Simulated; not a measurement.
# Ce2Pt4, a composed functional: a self-consistent calculation at fixed positions

Program: an electronic-structure code (development build), plane waves with its own PAW datasets. The cell is a known structure type with other elements put in, at an estimated volume. It was generated, and needn't be a real material.

## Input

Lengths are in Å, energies in eV and positions fractional. Keys for the starting density, mixing and convergence are left out.

```yaml
crystal:
  lattice:
    - [0.0, 3.878205, 3.878205]
    - [3.878205, 0.0, 3.878205]
    - [3.878205, 3.878205, 0.0]
  atoms:
    - { symbol: Ce, position: [0.0, 0.0, 0.0], spin: 1.0 }
    - { symbol: Ce, position: [0.25, 0.25, 0.25], spin: 1.0 }
    - { symbol: Pt, position: [0.625, 0.625, 0.625] }
    - { symbol: Pt, position: [0.125, 0.625, 0.625] }
    - { symbol: Pt, position: [0.625, 0.625, 0.125] }
    - { symbol: Pt, position: [0.625, 0.125, 0.625] }
kpoints:
  mp_grid: { grid: [4, 4, 4], shift: [0, 0, 0] }
magnetization:
  spin_polarized: true
scf:
  occupations: { method: cold, width: 0.0121 }
hamiltonian:
  pseudopotentials: { kind: paw }
  xc: { exchange: pbesol, correlation: pbesol, exx: { coeff: 0.37 } }
basis:
  ecutwfc: 420
```

## Result

- Free energy: -62819.6235 eV per cell, -10469.9373 eV per atom (its zero depends on the PAW datasets)
- Energy extrapolated to zero smearing: -62819.6235 eV per cell
- Valence electrons: 96
- k-points at the start of the run: 8
- Spin: collinear
- Total spin moment of the cell: about 2.4 μB

Electrons near each atom are the smooth valence density's integral over a sphere (radii in Å: Ce 1.40, Pt 1.40). The spheres may overlap, only waves up to 11 Å⁻¹ are summed, and the values aren't ionic charges. The spin moments are the program's own, from other spheres that don't overlap.

| Atom | Electrons | Spin moment, μB |
|---|---|---|
| Ce 1 | 9.31 | 1.08 |
| Ce 2 | 9.31 | 1.08 |
| Pt 3 | 17.14 | -0.03 |
| Pt 4 | 17.14 | -0.03 |
| Pt 5 | 17.14 | -0.03 |
| Pt 6 | 17.14 | -0.03 |

Long-wave Fourier components of the smooth valence density, as its integral over the cell times exp(-iG·r), in electrons:

| h k l | d, Å | Re | Im |
|---|---|---|---|
| 0 0 1 | 4.478 | -12.7 | 12.7 |
| 0 1 0 | 4.478 | -12.7 | 12.7 |
| 1 0 0 | 4.478 | -12.7 | 12.7 |
| 1 1 1 | 4.478 | -12.7 | -12.7 |
| 0 1 -1 | 2.742 | 7.56 | 0.00 |
| 1 0 -1 | 2.742 | 7.56 | 0.00 |
| 1 1 2 | 2.742 | 7.55 | 0.00 |
| 1 2 1 | 2.742 | 7.56 | 0.00 |
| 1 -1 0 | 2.742 | 7.55 | 0.00 |
| 2 1 1 | 2.742 | 7.56 | 0.00 |
| 0 1 2 | 2.339 | 14.2 | 14.2 |
| 0 2 1 | 2.339 | 14.2 | 14.2 |
| 1 0 2 | 2.339 | 14.2 | 14.2 |
| 1 1 -1 | 2.339 | 14.2 | -14.2 |

This state isn't known to be the ground state. An open f shell has many self-consistent states, and a run often ends in a higher one.
